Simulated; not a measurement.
# Sc2Cd5Ag, PBE: a self-consistent calculation at fixed positions

Program: an electronic-structure code (development build), plane waves with its own PAW datasets. The cell is a crystal's, with a point defect. It was generated, and needn't be a real material.

## Input

Lengths are in Å, energies in eV and positions fractional. Keys for the starting density, mixing and convergence are left out.

```yaml
crystal:
  lattice:
    - [3.02752, 5.243835, -0.005569]
    - [-3.033766, 5.247441, 0.000384]
    - [-0.004564, -0.002295, 4.648734]
  atoms:
    - { symbol: Sc, position: [0.327745, 0.319809, 0.220228] }
    - { symbol: Sc, position: [0.640448, 0.689262, 0.742028] }
    - { symbol: Cd, position: [0.78322, 0.899507, 0.227939] }
    - { symbol: Cd, position: [0.204545, 0.637474, 0.736764] }
    - { symbol: Cd, position: [0.395424, 0.832556, 0.208339] }
    - { symbol: Cd, position: [0.189761, 0.194784, 0.772943] }
    - { symbol: Cd, position: [0.844607, 0.269706, 0.246596] }
    - { symbol: Ag, position: [0.644138, 0.17561, 0.764902] }
kpoints:
  mp_grid: { grid: [4, 4, 4], shift: [0.5, 0.0, 0.0] }
magnetization:
  spin_polarized: false
scf:
  occupations: { method: fermi_dirac, width: 0.0147 }
  lower_state_search: "off"
hamiltonian:
  pseudopotentials: { kind: paw }
  xc: pbe
basis:
  ecutwfc: 420
```

## Result

- Free energy: -53132.5151 eV per cell, -6641.5644 eV per atom (its zero depends on the PAW datasets)
- Energy extrapolated to zero smearing: -53132.5120 eV per cell
- Valence electrons: 141
- k-points at the start of the run: 32
- Spin: not polarised

Electrons near each atom are the smooth valence density's integral over a sphere (radii in Å: Sc 1.40, Cd 1.40, Ag 1.40). The spheres may overlap, only waves up to 11 Å⁻¹ are summed, and the values aren't ionic charges.

| Atom | Electrons |
|---|---|
| Sc 1 | 9.83 |
| Sc 2 | 9.68 |
| Cd 3 | 19.15 |
| Cd 4 | 18.94 |
| Cd 5 | 19.10 |
| Cd 6 | 19.07 |
| Cd 7 | 19.00 |
| Ag 8 | 18.35 |

Long-wave Fourier components of the smooth valence density, as its integral over the cell times exp(-iG·r), in electrons:

| h k l | d, Å | Re | Im |
|---|---|---|---|
| 0 1 0 | 5.251 | 15.4 | -9.54 |
| 1 1 0 | 5.246 | 2.18 | 4.47 |
| 1 0 0 | 5.246 | -9.15 | -0.06 |
| 0 0 1 | 4.649 | 10.7 | -0.32 |
| 1 0 -1 | 3.483 | -26.1 | -1.05 |
| 0 1 1 | 3.483 | 13.5 | -16.5 |
| 1 1 -1 | 3.481 | 11.4 | 1.27 |
| 0 1 -1 | 3.479 | -3.13 | 13.6 |
| 1 1 1 | 3.477 | -16.2 | -5.27 |
| 1 0 1 | 3.475 | 19.7 | -1.55 |
| 1 2 0 | 3.031 | -9.37 | -1.68 |
| 1 -1 0 | 3.031 | -13.4 | 25.5 |
| 2 1 0 | 3.027 | -8.81 | 11.6 |
| 0 2 0 | 2.626 | -39.8 | -3.45 |

This state isn't known to be the ground state.
